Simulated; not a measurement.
# Zr2S2Ge, LDA with spin-orbit coupling: a self-consistent calculation at fixed positions

Program: an electronic-structure code (development build), plane waves with its own PAW datasets. The cell is a crystal's, with a point defect. It was generated, and needn't be a real material.

## Input

Lengths are in Å, energies in eV and positions fractional. Keys for the starting density, mixing and convergence are left out.

```yaml
crystal:
  lattice:
    - [3.62766, -0.00019, 0.000124]
    - [-0.00019, 3.627717, 0.000362]
    - [0.000275, 0.0008, 8.019501]
  atoms:
    - { symbol: Zr, position: [0.06523, 0.509751, 0.311] }
    - { symbol: Zr, position: [0.399853, 0.99596, 0.748256] }
    - { symbol: S, position: [0.993969, 0.527109, 0.631038] }
    - { symbol: S, position: [0.487431, 0.955907, 0.396945] }
    - { symbol: Ge, position: [0.879843, 0.916188, 0.994825] }
kpoints:
  mp_grid: { grid: [5, 5, 3], shift: [0.5, 0.5, 0.0] }
magnetization:
  noncollinear: true
  spin_orbit: true
scf:
  occupations: { method: fermi_dirac, width: 0.0102 }
hamiltonian:
  pseudopotentials: { kind: paw_fr }
  xc: lda
basis:
  ecutwfc: 420
```

## Result

- Free energy: -14115.8097 eV per cell, -2823.1619 eV per atom (its zero depends on the PAW datasets)
- Energy extrapolated to zero smearing: -14115.8092 eV per cell
- Valence electrons: 50
- k-points at the start of the run: 38
- Spin: spinor wavefunctions, with every site's spin moment under 0.01 μB

Electrons near each atom are the smooth valence density's integral over a sphere (radii in Å: Zr 1.40, S 1.32, Ge 1.40). The spheres may overlap, only waves up to 11 Å⁻¹ are summed, and the values aren't ionic charges.

| Atom | Electrons |
|---|---|
| Zr 1 | 10.08 |
| Zr 2 | 10.11 |
| S 3 | 5.50 |
| S 4 | 5.53 |
| Ge 5 | 12.84 |

Long-wave Fourier components of the smooth valence density, as its integral over the cell times exp(-iG·r), in electrons:

| h k l | d, Å | Re | Im |
|---|---|---|---|
| 0 0 1 | 8.020 | 1.21 | 1.90 |
| 0 0 2 | 4.010 | -1.38 | 5.83 |
| 0 1 0 | 3.628 | 9.33 | 7.63 |
| 1 0 0 | 3.628 | 8.60 | 0.07 |
| 0 1 1 | 3.305 | 11.1 | 12.9 |
| 1 0 1 | 3.305 | 6.53 | 1.70 |
| 1 0 -1 | 3.305 | 4.56 | 14.7 |
| 0 1 -1 | 3.305 | 10.8 | -4.94 |
| 0 1 2 | 2.690 | 6.19 | 5.19 |
| 1 0 2 | 2.690 | 7.68 | 10.2 |
| 1 0 -2 | 2.690 | 5.24 | 11.0 |
| 0 1 -2 | 2.690 | 7.69 | 3.35 |
| 0 0 3 | 2.673 | 16.3 | -2.78 |
| 1 -1 0 | 2.565 | -3.75 | 0.83 |

This state isn't known to be the ground state.
